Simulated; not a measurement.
# La2S4Rb2, r2SCAN: a self-consistent calculation at fixed positions

Program: an electronic-structure code (development build), plane waves with its own PAW datasets. The cell is disordered. It was generated, and needn't be a real material.

## Input

Lengths are in Å, energies in eV and positions fractional. Keys for the starting density, mixing and convergence are left out.

```yaml
crystal:
  lattice:
    - [6.387871, -0.95963, -0.047049]
    - [0.248288, 6.292957, 0.610457]
    - [0.89687, -0.0221, 6.746785]
  atoms:
    - { symbol: La, position: [0.930329, 0.094341, 0.61785] }
    - { symbol: La, position: [0.144332, 0.292682, 0.037891] }
    - { symbol: S, position: [0.973426, 0.700678, 0.89275] }
    - { symbol: S, position: [0.380653, 0.921007, 0.863104] }
    - { symbol: S, position: [0.44594, 0.660968, 0.135057] }
    - { symbol: S, position: [0.707321, 0.423061, 0.079345] }
    - { symbol: Rb, position: [0.461827, 0.049234, 0.377376] }
    - { symbol: Rb, position: [0.601249, 0.546949, 0.649613] }
kpoints:
  mp_grid: { grid: [3, 3, 3], shift: [0.0, 0.0, 0.5] }
magnetization:
  spin_polarized: false
scf:
  occupations: { method: gaussian, width: 0.0523 }
  lower_state_search: "off"
hamiltonian:
  pseudopotentials: { kind: paw }
  xc: r2scan
basis:
  ecutwfc: 500
```

## Result

- Free energy: -22711.1515 eV per cell, -2838.8939 eV per atom (its zero depends on the PAW datasets)
- Energy extrapolated to zero smearing: -22711.1442 eV per cell
- Valence electrons: 64
- k-points at the start of the run: 14
- Spin: not polarised

Electrons near each atom are the smooth valence density's integral over a sphere (radii in Å: La 1.40, S 1.32, Rb 1.40). The spheres may overlap, only waves up to 11 Å⁻¹ are summed, and the values aren't ionic charges.

| Atom | Electrons |
|---|---|
| La 1 | 8.16 |
| La 2 | 8.13 |
| S 3 | 5.18 |
| S 4 | 5.16 |
| S 5 | 5.21 |
| S 6 | 5.24 |
| Rb 7 | 7.51 |
| Rb 8 | 7.49 |

Long-wave Fourier components of the smooth valence density, as its integral over the cell times exp(-iG·r), in electrons:

| h k l | d, Å | Re | Im |
|---|---|---|---|
| 0 0 1 | 6.711 | 7.87 | 5.36 |
| 1 0 0 | 6.361 | -4.92 | 0.02 |
| 0 1 0 | 6.249 | 0.51 | -3.55 |
| 1 0 1 | 4.966 | -0.07 | 0.17 |
| 0 1 1 | 4.854 | -14.6 | 2.95 |
| 1 -1 0 | 4.761 | 3.38 | 0.74 |
| 0 1 -1 | 4.336 | -5.53 | 0.93 |
| 1 0 -1 | 4.332 | 8.34 | -13.2 |
| 1 1 0 | 4.206 | 0.70 | -13.1 |
| 1 -1 1 | 3.912 | -0.21 | 4.87 |
| 1 1 1 | 3.864 | -3.69 | 3.05 |
| 1 -1 -1 | 3.854 | -2.97 | -5.55 |
| 0 0 2 | 3.356 | 4.24 | -5.92 |
| 1 1 -1 | 3.325 | -5.61 | -7.07 |

This state isn't known to be the ground state.
